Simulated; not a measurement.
# Ir12P12Ca6, a composed functional: a self-consistent calculation at fixed positions

Program: an electronic-structure code (development build), plane waves with its own PAW datasets. The cell is a slab in vacuum. It was generated, and needn't be a real material.

## Input

Lengths are in Å, energies in eV and positions fractional. Keys for the starting density, mixing and convergence are left out.

```yaml
crystal:
  lattice:
    - [6.506174, 0.0, 0.0]
    - [-0.63363, -7.08766, 0.0]
    - [0.0, 0.0, 28.05706025]
  atoms:
    - { symbol: Ir, position: [0.748704, 0.160202, 0.44253784] }
    - { symbol: Ir, position: [0.216867, 0.156696, 0.65143877] }
    - { symbol: Ir, position: [0.528326, 0.830635, 0.4704804] }
    - { symbol: Ir, position: [0.989376, 0.831346, 0.67817574] }
    - { symbol: Ir, position: [0.554255, 0.510251, 0.41414459] }
    - { symbol: Ir, position: [0.997051, 0.503504, 0.62114386] }
    - { symbol: Ir, position: [0.136766, 0.658167, 0.44243553] }
    - { symbol: Ir, position: [0.584744, 0.673421, 0.64810684] }
    - { symbol: Ir, position: [0.870387, 0.340085, 0.33929229] }
    - { symbol: Ir, position: [0.324612, 0.327208, 0.55224061] }
    - { symbol: Ir, position: [0.369097, 0.002397, 0.331697] }
    - { symbol: Ir, position: [0.827583, 0.003023, 0.54243741] }
    - { symbol: P, position: [0.897769, 0.46987, 0.41608704] }
    - { symbol: P, position: [0.341397, 0.444958, 0.62502275] }
    - { symbol: P, position: [0.093313, 0.118219, 0.30295405] }
    - { symbol: P, position: [0.534046, 0.116286, 0.51297431] }
    - { symbol: P, position: [0.380702, 0.792465, 0.39326573] }
    - { symbol: P, position: [0.858153, 0.798444, 0.60395399] }
    - { symbol: P, position: [0.385577, 0.532758, 0.48731388] }
    - { symbol: P, position: [0.823982, 0.532739, 0.69704595] }
    - { symbol: P, position: [0.887329, 0.865557, 0.46546613] }
    - { symbol: P, position: [0.3505, 0.881395, 0.67432494] }
    - { symbol: P, position: [0.572082, 0.205889, 0.37131368] }
    - { symbol: P, position: [0.017307, 0.206914, 0.5771809] }
    - { symbol: Ca, position: [0.217195, 0.169738, 0.44093907] }
    - { symbol: Ca, position: [0.671275, 0.165643, 0.65190415] }
    - { symbol: Ca, position: [0.834524, 0.839299, 0.35855968] }
    - { symbol: Ca, position: [0.290649, 0.828652, 0.56575353] }
    - { symbol: Ca, position: [0.328221, 0.514459, 0.3151457] }
    - { symbol: Ca, position: [0.780717, 0.483071, 0.52558989] }
kpoints:
  mp_grid: { grid: [3, 3, 1], shift: [0.0, 0.5, 0.0] }
magnetization:
  spin_polarized: false
scf:
  occupations: { method: fermi_dirac, width: 0.017 }
  lower_state_search: "off"
hamiltonian:
  pseudopotentials: { kind: paw }
  xc:
    exchange: { pbe: { weight: 1.0, kappa: 1.23, mu: 0.1048 } }
    correlation: pbesol
efield:
  axis: 3
  dipole_correction: true
basis:
  ecutwfc: 420
```

## Result

- Free energy: -160841.1107 eV per cell, -5361.3704 eV per atom (its zero depends on the PAW datasets)
- Energy extrapolated to zero smearing: -160841.1031 eV per cell
- Valence electrons: 324
- k-points at the start of the run: 5
- Spin: not polarised

Electrons near each atom are the smooth valence density's integral over a sphere (radii in Å: Ir 1.40, P 1.39, Ca 1.40). The spheres may overlap, only waves up to 11 Å⁻¹ are summed, and the values aren't ionic charges.

| Atom | Electrons |
|---|---|
| Ir 1 | 16.17 |
| Ir 2 | 16.10 |
| Ir 3 | 16.40 |
| Ir 4 | 16.14 |
| Ir 5 | 16.22 |
| Ir 6 | 16.15 |
| Ir 7 | 16.54 |
| Ir 8 | 16.29 |
| Ir 9 | 16.00 |
| Ir 10 | 16.39 |
| Ir 11 | 16.28 |
| Ir 12 | 16.52 |
| P 13 | 5.54 |
| P 14 | 5.51 |
| P 15 | 4.68 |
| P 16 | 5.15 |
| P 17 | 5.19 |
| P 18 | 5.31 |
| P 19 | 5.32 |
| P 20 | 4.67 |
| P 21 | 4.99 |
| P 22 | 4.88 |
| P 23 | 5.32 |
| P 24 | 5.59 |
| Ca 25 | 8.45 |
| Ca 26 | 8.43 |
| Ca 27 | 8.39 |
| Ca 28 | 8.43 |
| Ca 29 | 8.33 |
| Ca 30 | 8.48 |

Long-wave Fourier components of the smooth valence density, as the integral over the cell of the density times exp(-iG·r), in electrons:

| h k l | d, Å | Re | Im |
|---|---|---|---|
| 0 0 1 | 28.057 | -239 | 7.60 |
| 0 0 2 | 14.028 | 61.7 | -5.83 |
| 0 0 3 | 9.352 | 60.5 | -7.55 |
| 0 1 0 | 7.088 | 1.49 | 1.14 |
| 0 0 4 | 7.014 | -58.7 | 25.1 |
| 0 1 1 | 6.872 | -14.4 | 0.53 |
| 0 1 -1 | 6.872 | 15.7 | -0.92 |
| 1 0 0 | 6.480 | -1.21 | 4.13 |
| 0 1 2 | 6.326 | 4.94 | -2.23 |
| 0 1 -2 | 6.326 | -10.2 | 0.63 |
| 1 0 1 | 6.314 | 7.25 | 11.4 |
| 1 0 -1 | 6.314 | 5.88 | -25.3 |
| 1 0 2 | 5.883 | -24.5 | -11.7 |
| 1 0 -2 | 5.883 | -6.54 | 33.4 |

This state isn't known to be the ground state.
